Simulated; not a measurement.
# Ga4O6, PBE: a self-consistent calculation at fixed positions

Program: an electronic-structure code (development build), plane waves with its own PAW datasets. The cell is strained, with displaced atoms. It was generated, and needn't be a real material.

## Input

Lengths are in Å, energies in eV and positions fractional. Keys for the starting density, mixing and convergence are left out.

```yaml
crystal:
  lattice:
    - [2.546457, 4.419381, -0.0038]
    - [-2.558082, 4.426093, 4.6e-05]
    - [0.000413, -2.950439, 4.588133]
  atoms:
    - { symbol: Ga, position: [0.329569, 0.389665, 0.084509] }
    - { symbol: Ga, position: [0.155333, 0.100702, 0.378153] }
    - { symbol: Ga, position: [0.629054, 0.698967, 0.958992] }
    - { symbol: Ga, position: [0.840664, 0.897154, 0.565484] }
    - { symbol: O, position: [0.550224, 0.981929, 0.780827] }
    - { symbol: O, position: [0.204052, 0.559774, 0.734182] }
    - { symbol: O, position: [0.903942, 0.344749, 0.729613] }
    - { symbol: O, position: [0.468377, 0.00452, 0.205313] }
    - { symbol: O, position: [0.783554, 0.426894, 0.216398] }
    - { symbol: O, position: [0.088567, 0.784141, 0.318332] }
kpoints:
  mp_grid: { grid: [4, 4, 4], shift: [0.5, 0.5, 0.5] }
magnetization:
  spin_polarized: false
scf:
  occupations: { method: fermi_dirac }
  lower_state_search: "off"
hamiltonian:
  pseudopotentials: { kind: paw }
  xc: pbe
basis:
  ecutwfc: 420
```

## Result

- Free energy: -18535.6349 eV per cell, -1853.5635 eV per atom (its zero depends on the PAW datasets)
- Energy extrapolated to zero smearing: -18535.6347 eV per cell
- Valence electrons: 88
- k-points at the start of the run: 32
- Spin: not polarised

Electrons near each atom are the smooth valence density's integral over a sphere (radii in Å: Ga 1.40, O 0.95). The spheres may overlap, only waves up to 11 Å⁻¹ are summed, and the values aren't ionic charges.

| Atom | Electrons |
|---|---|
| Ga 1 | 12.28 |
| Ga 2 | 13.09 |
| Ga 3 | 13.53 |
| Ga 4 | 12.38 |
| O 5 | 5.71 |
| O 6 | 5.64 |
| O 7 | 5.64 |
| O 8 | 5.92 |
| O 9 | 5.68 |
| O 10 | 5.88 |

Long-wave Fourier components of the smooth valence density, as its integral over the cell times exp(-iG·r), in electrons:

| h k l | d, Å | Re | Im |
|---|---|---|---|
| 0 0 1 | 4.587 | 2.25 | -4.93 |
| 0 1 0 | 4.215 | 4.33 | 4.15 |
| 1 1 -1 | 4.212 | -1.83 | -0.12 |
| 1 0 0 | 4.203 | 0.54 | -0.44 |
| 0 1 -1 | 3.721 | -12.6 | 3.50 |
| 1 0 -1 | 3.719 | -10.8 | 0.45 |
| 1 1 0 | 3.719 | -12.3 | -0.21 |
| 0 1 1 | 2.717 | -25.0 | -2.47 |
| 1 1 -2 | 2.716 | -21.5 | 2.52 |
| 1 0 1 | 2.712 | -32.1 | -0.41 |
| 1 2 -1 | 2.556 | 23.8 | -7.21 |
| 1 -1 0 | 2.552 | 13.0 | 5.04 |
| 2 1 -1 | 2.550 | 25.9 | 1.04 |
| 1 0 -2 | 2.337 | -8.30 | 1.16 |

This state isn't known to be the ground state.
